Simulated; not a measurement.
# F6TiAg, a composed functional: a self-consistent calculation at fixed positions

Program: an electronic-structure code (development build), plane waves with its own PAW datasets. The cell is disordered. It was generated, and needn't be a real material.

## Input

Lengths are in Å, energies in eV and positions fractional. Keys for the starting density, mixing and convergence are left out.

```yaml
crystal:
  lattice:
    - [5.504251, -0.017289, 0.251996]
    - [0.214322, 4.669732, 0.663329]
    - [0.232582, -1.163542, 4.457225]
  atoms:
    - { symbol: F, position: [0.585494, 0.94816, 0.858684] }
    - { symbol: F, position: [0.981792, 0.358982, 0.786951] }
    - { symbol: Ti, position: [0.206035, 0.57233, 0.263897] }
    - { symbol: F, position: [0.768002, 0.63339, 0.605327] }
    - { symbol: F, position: [0.683461, 0.515989, 0.028086] }
    - { symbol: F, position: [0.459426, 0.45397, 0.721895] }
    - { symbol: F, position: [0.116184, 0.885101, 0.803923] }
    - { symbol: Ag, position: [0.760183, 0.106992, 0.356417] }
kpoints:
  mp_grid: { grid: [4, 4, 4], shift: [0.5, 0.0, 0.0] }
magnetization:
  spin_polarized: false
scf:
  occupations: { method: methfessel_paxton, width: 0.0103 }
  lower_state_search: "off"
hamiltonian:
  pseudopotentials: { kind: paw }
  xc: { exchange: r2scan, correlation: pbe }
basis:
  ecutwfc: 500
```

## Result

- Free energy: -14950.7913 eV per cell, -1868.8489 eV per atom (its zero depends on the PAW datasets)
- Energy extrapolated to zero smearing: -14950.7913 eV per cell
- Valence electrons: 73
- k-points at the start of the run: 32
- Spin: not polarised

Electrons near each atom are the smooth valence density's integral over a sphere (radii in Å: F 0.96, Ti 1.40, Ag 1.40). The spheres may overlap, only waves up to 11 Å⁻¹ are summed, and the values aren't ionic charges.

| Atom | Electrons |
|---|---|
| F 1 | 6.52 |
| F 2 | 6.54 |
| Ti 3 | 9.82 |
| F 4 | 6.52 |
| F 5 | 6.55 |
| F 6 | 6.56 |
| F 7 | 6.57 |
| Ag 8 | 17.62 |

Long-wave Fourier components of the smooth valence density, as the integral over the cell of the density times exp(-iG·r), in electrons:

| h k l | d, Å | Re | Im |
|---|---|---|---|
| 1 0 0 | 5.475 | 1.17 | 17.8 |
| 0 1 0 | 4.684 | -5.59 | -0.94 |
| 0 0 1 | 4.560 | -2.62 | 5.27 |
| 1 0 1 | 3.693 | 0.31 | -8.13 |
| 1 1 0 | 3.669 | 10.1 | 8.69 |
| 0 1 -1 | 3.476 | 1.39 | 7.37 |
| 1 -1 0 | 3.458 | -7.75 | 10.2 |
| 1 0 -1 | 3.341 | -6.19 | -4.48 |
| 0 1 1 | 3.092 | -7.91 | 0.47 |
| 1 -1 1 | 2.979 | 14.2 | 4.81 |
| 1 1 -1 | 2.892 | -18.7 | -1.67 |
| 1 1 1 | 2.827 | 12.2 | -17.3 |
| 2 0 0 | 2.737 | -13.2 | -10.6 |
| 1 -1 -1 | 2.575 | -11.3 | -16.0 |

This state isn't known to be the ground state.
